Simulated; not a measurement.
# Si2Rh2Lu, r2SCAN: a self-consistent calculation at fixed positions

Program: an electronic-structure code (development build), plane waves with its own PAW datasets. The cell is a known structure type with other elements put in, then strained and with its atoms displaced. It was generated, and needn't be a real material.

## Input

Lengths are in Å, energies in eV and positions fractional. Keys for the starting density, mixing and convergence are left out.

```yaml
crystal:
  lattice:
    - [-0.014278, 4.046657, -0.044234]
    - [4.068559, -0.014278, -0.099915]
    - [2.148612, 2.069967, -4.99099]
  atoms:
    - { symbol: Si, position: [0.375097, 0.369752, 0.255367] }
    - { symbol: Si, position: [0.639625, 0.622209, 0.7408] }
    - { symbol: Rh, position: [0.732594, 0.248769, 0.502905] }
    - { symbol: Rh, position: [0.232826, 0.754259, 0.50616] }
    - { symbol: Lu, position: [0.002327, 0.992052, 0.005877] }
kpoints:
  mp_grid: { grid: [5, 5, 4], shift: [0.0, 0.0, 0.5] }
magnetization:
  spin_polarized: false
scf:
  occupations: { method: fermi_dirac }
  lower_state_search: "off"
hamiltonian:
  pseudopotentials: { kind: paw }
  xc: r2scan
basis:
  ecutwfc: 500
```

## Result

- Free energy: -28857.8653 eV per cell, -5771.5731 eV per atom (its zero depends on the PAW datasets)
- Energy extrapolated to zero smearing: -28857.8300 eV per cell
- Valence electrons: 67
- k-points at the start of the run: 50
- Spin: not polarised

Electrons near each atom are the smooth valence density's integral over a sphere (radii in Å: Si 1.40, Rh 1.40, Lu 1.40). The spheres may overlap, only waves up to 11 Å⁻¹ are summed, and the values aren't ionic charges.

| Atom | Electrons |
|---|---|
| Si 1 | 3.95 |
| Si 2 | 4.06 |
| Rh 3 | 16.70 |
| Rh 4 | 16.73 |
| Lu 5 | 22.77 |

Long-wave Fourier components of the smooth valence density, as its integral over the cell times exp(-iG·r), in electrons:

| h k l | d, Å | Re | Im |
|---|---|---|---|
| 0 0 1 | 4.914 | -7.40 | 0.03 |
| 0 1 1 | 3.823 | 16.1 | 0.19 |
| 1 0 1 | 3.771 | 16.9 | -0.89 |
| 1 0 0 | 3.712 | 16.7 | -0.18 |
| 0 1 0 | 3.692 | 17.0 | 0.89 |
| 1 -1 0 | 2.879 | -2.05 | -3.71 |
| 1 1 1 | 2.856 | -2.08 | -1.52 |
| 0 1 2 | 2.614 | 17.4 | -0.37 |
| 1 0 2 | 2.574 | 16.0 | -1.43 |
| 1 1 2 | 2.525 | 33.4 | 0.19 |
| 1 0 -1 | 2.519 | 15.9 | 0.25 |
| 1 -1 -1 | 2.505 | 32.9 | 2.24 |
| 0 1 -1 | 2.491 | 15.7 | 1.33 |
| 1 -1 1 | 2.463 | 32.5 | 0.09 |

This state isn't known to be the ground state.
